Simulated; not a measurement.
# Fe3Pd, PBE0: a self-consistent calculation at fixed positions

Program: an electronic-structure code (development build), plane waves with its own PAW datasets. The cell is strained, with displaced atoms. It was generated, and needn't be a real material.

## Input

Lengths are in Å, energies in eV and positions fractional. Keys for the starting density, mixing and convergence are left out.

```yaml
crystal:
  lattice:
    - [3.757155, 0.022452, 0.075]
    - [0.022452, 3.659355, -0.021689]
    - [0.075, -0.021689, 3.778597]
  atoms:
    - { symbol: Fe, position: [0.01399, 0.478904, 0.52255], spin: 4.0 }
    - { symbol: Fe, position: [0.384147, 0.023611, 0.416341], spin: 4.0 }
    - { symbol: Fe, position: [0.532505, 0.490926, 0.980729], spin: 4.0 }
    - { symbol: Pd, position: [0.960126, 0.989608, 0.96157], spin: 1.0 }
kpoints:
  mp_grid: { grid: [3, 3, 3], shift: [0, 0, 0] }
magnetization:
  spin_polarized: true
scf:
  occupations: { method: fermi_dirac }
hamiltonian:
  pseudopotentials: { kind: paw }
  xc: pbe0
basis:
  ecutwfc: 420
```

## Result

The hybrid ran on the mesh above. Its free energy and density were then corrected to a 5×5×5 mesh, by adding the change that a PBE run showed between the two meshes.

- Free energy: -20411.4613 eV per cell, -5102.8653 eV per atom (its zero depends on the PAW datasets)
- Valence electrons: 66
- k-points at the start of the run: 14
- Spin: collinear
- Total spin moment of the cell: about 9.0 μB

Electrons near each atom are the smooth valence density's integral over a sphere (radii in Å: Fe 1.40, Pd 1.40). The spheres may overlap, only waves up to 11 Å⁻¹ are summed, and the values aren't ionic charges. The spin moments are the program's own, from other spheres that don't overlap.

| Atom | Electrons | Spin moment, μB |
|---|---|---|
| Fe 1 | 15.90 | 3.04 |
| Fe 2 | 15.89 | 3.06 |
| Fe 3 | 15.74 | 3.17 |
| Pd 4 | 17.75 | 0.30 |

Long-wave Fourier components of the smooth valence density, as the integral over the cell of the density times exp(-iG·r), in electrons:

| h k l | d, Å | Re | Im |
|---|---|---|---|
| 0 0 1 | 3.776 | 2.15 | 0.18 |
| 1 0 0 | 3.755 | 3.84 | -3.68 |
| 0 1 0 | 3.659 | 0.69 | -3.41 |
| 1 0 1 | 2.717 | -8.34 | 18.6 |
| 0 1 -1 | 2.644 | 1.72 | 8.29 |
| 1 1 0 | 2.637 | 0.93 | -4.53 |
| 0 1 1 | 2.612 | 0.27 | -2.66 |
| 1 0 -1 | 2.611 | 0.21 | 4.99 |
| 1 -1 0 | 2.604 | 3.41 | -6.51 |
| 1 1 1 | 2.182 | 29.2 | 11.4 |
| 1 -1 1 | 2.181 | 26.5 | 7.88 |
| 1 1 -1 | 2.143 | 34.4 | 0.39 |
| 1 -1 -1 | 2.108 | 33.1 | -1.43 |
| 0 0 2 | 1.888 | 25.1 | 9.69 |

This state isn't known to be the ground state. The atoms' spin moments are those before the correction to the finer mesh.
